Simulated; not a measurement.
# F12Ag2Pt2, PBE: a self-consistent calculation at fixed positions

Program: an electronic-structure code (development build), plane waves with its own PAW datasets. The cell is a known structure type with other elements put in, then strained and with its atoms displaced. It was generated, and needn't be a real material.

## Input

Lengths are in Å, energies in eV and positions fractional. Keys for the starting density, mixing and convergence are left out.

```yaml
crystal:
  lattice:
    - [2.525183, 4.412816, 0.033889]
    - [-5.069979, -0.039426, 0.065348]
    - [-2.554924, -1.287961, 9.625602]
  atoms:
    - { symbol: F, position: [0.358126, 0.256141, 0.128414] }
    - { symbol: F, position: [0.623923, 0.745766, 0.873697] }
    - { symbol: Ag, position: [0.989922, 0.985185, 0.006646] }
    - { symbol: Ag, position: [0.501711, 0.507227, 0.507927] }
    - { symbol: F, position: [0.714753, 0.958972, 0.126451] }
    - { symbol: F, position: [0.288451, 0.055574, 0.870125] }
    - { symbol: F, position: [0.45318, 0.847442, 0.374576] }
    - { symbol: F, position: [0.518813, 0.142842, 0.621811] }
    - { symbol: F, position: [0.988938, 0.572728, 0.129296] }
    - { symbol: F, position: [0.995785, 0.408922, 0.8691] }
    - { symbol: F, position: [0.094483, 0.199952, 0.366646] }
    - { symbol: F, position: [0.921266, 0.815723, 0.627945] }
    - { symbol: F, position: [0.744137, 0.480936, 0.37414] }
    - { symbol: F, position: [0.242987, 0.502145, 0.622099] }
    - { symbol: Pt, position: [0.731988, 0.230633, 0.250017] }
    - { symbol: Pt, position: [0.276151, 0.795201, 0.752285] }
kpoints:
  mp_grid: { grid: [4, 4, 2], shift: [0.0, 0.0, 0.5] }
magnetization:
  spin_polarized: false
scf:
  occupations: { method: fermi_dirac }
  lower_state_search: "off"
hamiltonian:
  pseudopotentials: { kind: paw }
  xc: pbe
basis:
  ecutwfc: 420
```

## Result

- Free energy: -49912.6242 eV per cell, -3119.5390 eV per atom (its zero depends on the PAW datasets)
- Energy extrapolated to zero smearing: -49912.4633 eV per cell
- Valence electrons: 158
- k-points at the start of the run: 16
- Spin: not polarised

Electrons near each atom are the smooth valence density's integral over a sphere (radii in Å: F 0.96, Ag 1.40, Pt 1.40). The spheres may overlap, only waves up to 11 Å⁻¹ are summed, and the values aren't ionic charges.

| Atom | Electrons |
|---|---|
| F 1 | 6.68 |
| F 2 | 6.70 |
| Ag 3 | 18.26 |
| Ag 4 | 18.46 |
| F 5 | 6.70 |
| F 6 | 6.68 |
| F 7 | 6.71 |
| F 8 | 6.77 |
| F 9 | 6.75 |
| F 10 | 6.67 |
| F 11 | 6.66 |
| F 12 | 6.69 |
| F 13 | 6.69 |
| F 14 | 6.69 |
| Pt 15 | 17.24 |
| Pt 16 | 17.23 |

Long-wave Fourier components of the smooth valence density, as its integral over the cell times exp(-iG·r), in electrons:

| h k l | d, Å | Re | Im |
|---|---|---|---|
| 0 0 1 | 9.610 | -0.20 | -0.16 |
| 0 0 2 | 4.805 | 0.74 | -2.46 |
| 1 0 0 | 4.364 | -3.84 | -0.23 |
| 1 -1 -1 | 4.348 | -2.60 | -0.48 |
| 0 1 0 | 4.310 | 5.44 | -0.17 |
| 0 1 1 | 4.227 | 1.02 | 2.12 |
| 1 -1 0 | 4.215 | 2.77 | -1.16 |
| 1 0 -1 | 4.159 | 1.04 | 3.93 |
| 1 0 1 | 3.811 | 59.7 | 0.00 |
| 1 -1 -2 | 3.749 | 57.7 | 5.16 |
| 0 1 -1 | 3.692 | 56.9 | -0.92 |
| 0 1 2 | 3.541 | -5.14 | 2.57 |
| 1 -1 1 | 3.506 | 2.83 | 0.58 |
| 1 0 -2 | 3.435 | 1.84 | 2.23 |

This state isn't known to be the ground state.
